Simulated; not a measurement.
# O6Ni4F, r2SCAN +U: a self-consistent calculation at fixed positions

Program: an electronic-structure code (development build), plane waves with its own PAW datasets. The cell is a crystal's, with a point defect. It was generated, and needn't be a real material.

## Input

Lengths are in Å, energies in eV and positions fractional. Keys for the starting density, mixing and convergence are left out.

```yaml
crystal:
  lattice:
    - [-0.034531, -0.02052, 3.521559]
    - [-0.023831, -4.891143, 1.788902]
    - [5.880503, 0.018265, -1.818483]
  atoms:
    - { symbol: O, position: [0.832984, 0.990637, 0.000223] }
    - { symbol: O, position: [0.572888, 0.505098, 0.506437] }
    - { symbol: O, position: [0.933923, 0.536274, 0.16993] }
    - { symbol: O, position: [0.309624, 0.474538, 0.838041] }
    - { symbol: O, position: [0.523678, 0.027369, 0.34023] }
    - { symbol: O, position: [0.238154, 0.959977, 0.65939] }
    - { symbol: Ni, position: [0.58929, 0.737726, 0.90044] }
    - { symbol: Ni, position: [0.417694, 0.281328, 0.081281] }
    - { symbol: Ni, position: [0.45735, 0.233901, 0.600227] }
    - { symbol: Ni, position: [0.06108, 0.773734, 0.413442] }
    - { symbol: F, position: [0.329552, 0.837009, 0.166774] }
kpoints:
  mp_grid: { grid: [6, 4, 3], shift: [0.0, 0.0, 0.5] }
magnetization:
  spin_polarized: false
scf:
  occupations: { method: fermi_dirac }
  lower_state_search: "off"
hamiltonian:
  pseudopotentials: { kind: paw }
  xc: r2scan
  hubbard:
    projectors: all-electron-ortho-atomic
    sites: [{ species: Ni, l: d, u: 7.52, j: 0.41 }]
basis:
  ecutwfc: 500
```

## Result

- Free energy: -27574.1680 eV per cell, -2506.7425 eV per atom (its zero depends on the PAW datasets)
- Energy extrapolated to zero smearing: -27574.0430 eV per cell
- Valence electrons: 115
- k-points at the start of the run: 38
- Spin: not polarised

Electrons near each atom are the smooth valence density's integral over a sphere (radii in Å: O 0.95, Ni 1.38, F 0.96). The spheres may overlap, only waves up to 11 Å⁻¹ are summed, and the values aren't ionic charges.

| Atom | Electrons |
|---|---|
| O 1 | 5.65 |
| O 2 | 5.62 |
| O 3 | 5.67 |
| O 4 | 5.72 |
| O 5 | 5.70 |
| O 6 | 5.73 |
| Ni 7 | 18.77 |
| Ni 8 | 18.36 |
| Ni 9 | 18.40 |
| Ni 10 | 18.91 |
| F 11 | 6.72 |

Eigenvalues of the Hubbard occupation matrices (for one spin):

- Ni 7 3d: 0.40 0.80 0.98 0.99 0.99
- Ni 8 3d: 0.33 0.94 0.97 0.99 0.99
- Ni 9 3d: 0.35 0.91 0.98 0.99 0.99
- Ni 10 3d: 0.35 0.91 0.98 0.98 0.99

Long-wave Fourier components of the smooth valence density, as its integral over the cell times exp(-iG·r), in electrons:

| h k l | d, Å | Re | Im |
|---|---|---|---|
| 0 0 1 | 5.862 | 3.11 | -2.63 |
| 0 1 0 | 4.881 | 2.61 | 6.73 |
| 0 1 -1 | 3.756 | -9.89 | 3.27 |
| 0 1 1 | 3.746 | -0.51 | -1.04 |
| 1 1 -1 | 3.215 | -20.4 | -10.9 |
| 1 0 -1 | 3.191 | -9.19 | 22.2 |
| 1 1 0 | 3.182 | -6.29 | 23.6 |
| 1 0 0 | 3.162 | -30.0 | -13.4 |
| 0 0 2 | 2.931 | 19.6 | -4.34 |
| 1 1 -2 | 2.557 | -5.61 | 9.61 |
| 1 0 -2 | 2.543 | 5.81 | -10.2 |
| 0 1 -2 | 2.516 | 37.3 | -2.10 |
| 0 1 2 | 2.510 | -39.1 | -2.93 |
| 1 1 1 | 2.508 | -2.77 | -12.0 |

This state isn't known to be the ground state.
